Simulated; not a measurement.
# N4F4In3, PBE: a self-consistent calculation at fixed positions

Program: an electronic-structure code (development build), plane waves with its own PAW datasets. The cell is a crystal's, with a point defect. It was generated, and needn't be a real material.

## Input

Lengths are in Å, energies in eV and positions fractional. Keys for the starting density, mixing and convergence are left out.

```yaml
crystal:
  lattice:
    - [-4.236366, 0.005107, 3.572308]
    - [4.158731, 0.025328, 3.480147]
    - [-0.026493, 5.141871, 3.548249]
  atoms:
    - { symbol: "N", position: [0.737986, 0.981401, 0.531674] }
    - { symbol: "N", position: [0.016795, 0.262469, 0.97518] }
    - { symbol: "N", position: [0.262525, 0.028919, 0.479823] }
    - { symbol: "N", position: [0.983074, 0.734423, 0.029473] }
    - { symbol: F, position: [0.488201, 0.501476, 0.007845] }
    - { symbol: F, position: [0.997429, 0.493037, 0.5071] }
    - { symbol: F, position: [0.499377, 0.493597, 0.498055] }
    - { symbol: F, position: [0.503624, 0.994427, 0.998427] }
    - { symbol: In, position: [0.077183, 0.92023, 0.251025] }
    - { symbol: In, position: [0.333232, 0.672734, 0.741554] }
    - { symbol: In, position: [0.920707, 0.074631, 0.750417] }
kpoints:
  mp_grid: { grid: [4, 4, 4], shift: [0.0, 0.0, 0.0] }
magnetization:
  spin_polarized: false
scf:
  occupations: { method: fermi_dirac }
  lower_state_search: "off"
hamiltonian:
  pseudopotentials: { kind: paw }
  xc: pbe
basis:
  ecutwfc: 420
```

## Result

- Free energy: -21549.1368 eV per cell, -1959.0124 eV per atom (its zero depends on the PAW datasets)
- Energy extrapolated to zero smearing: -21548.9598 eV per cell
- Valence electrons: 87
- k-points at the start of the run: 36
- Spin: not polarised

Electrons near each atom are the smooth valence density's integral over a sphere (radii in Å: N 1.02, F 0.96, In 1.40). The spheres may overlap, only waves up to 11 Å⁻¹ are summed, and the values aren't ionic charges.

| Atom | Electrons |
|---|---|
| N 1 | 4.55 |
| N 2 | 4.53 |
| N 3 | 4.47 |
| N 4 | 4.46 |
| F 5 | 6.60 |
| F 6 | 6.72 |
| F 7 | 6.60 |
| F 8 | 6.70 |
| In 9 | 11.64 |
| In 10 | 11.71 |
| In 11 | 11.80 |

Long-wave Fourier components of the smooth valence density, as its integral over the cell times exp(-iG·r), in electrons:

| h k l | d, Å | Re | Im |
|---|---|---|---|
| 0 0 1 | 5.127 | -0.58 | 10.4 |
| 1 0 1 | 4.825 | -5.60 | -4.41 |
| 1 0 0 | 4.811 | 7.56 | -8.73 |
| 0 1 1 | 4.756 | 5.70 | -3.39 |
| 0 1 0 | 4.718 | 7.71 | 8.45 |
| 1 -1 0 | 4.197 | 6.27 | 8.70 |
| 1 1 1 | 3.526 | 0.03 | 8.09 |
| 1 -1 -1 | 3.255 | 21.9 | 5.39 |
| 1 -1 1 | 3.240 | -22.3 | -4.21 |
| 1 1 2 | 2.917 | -20.4 | -0.62 |
| 1 0 2 | 2.901 | -12.8 | 6.10 |
| 1 1 0 | 2.893 | 19.3 | 0.29 |
| 1 0 -1 | 2.892 | -2.29 | 3.27 |
| 0 1 2 | 2.892 | -11.6 | -6.13 |

This state isn't known to be the ground state.
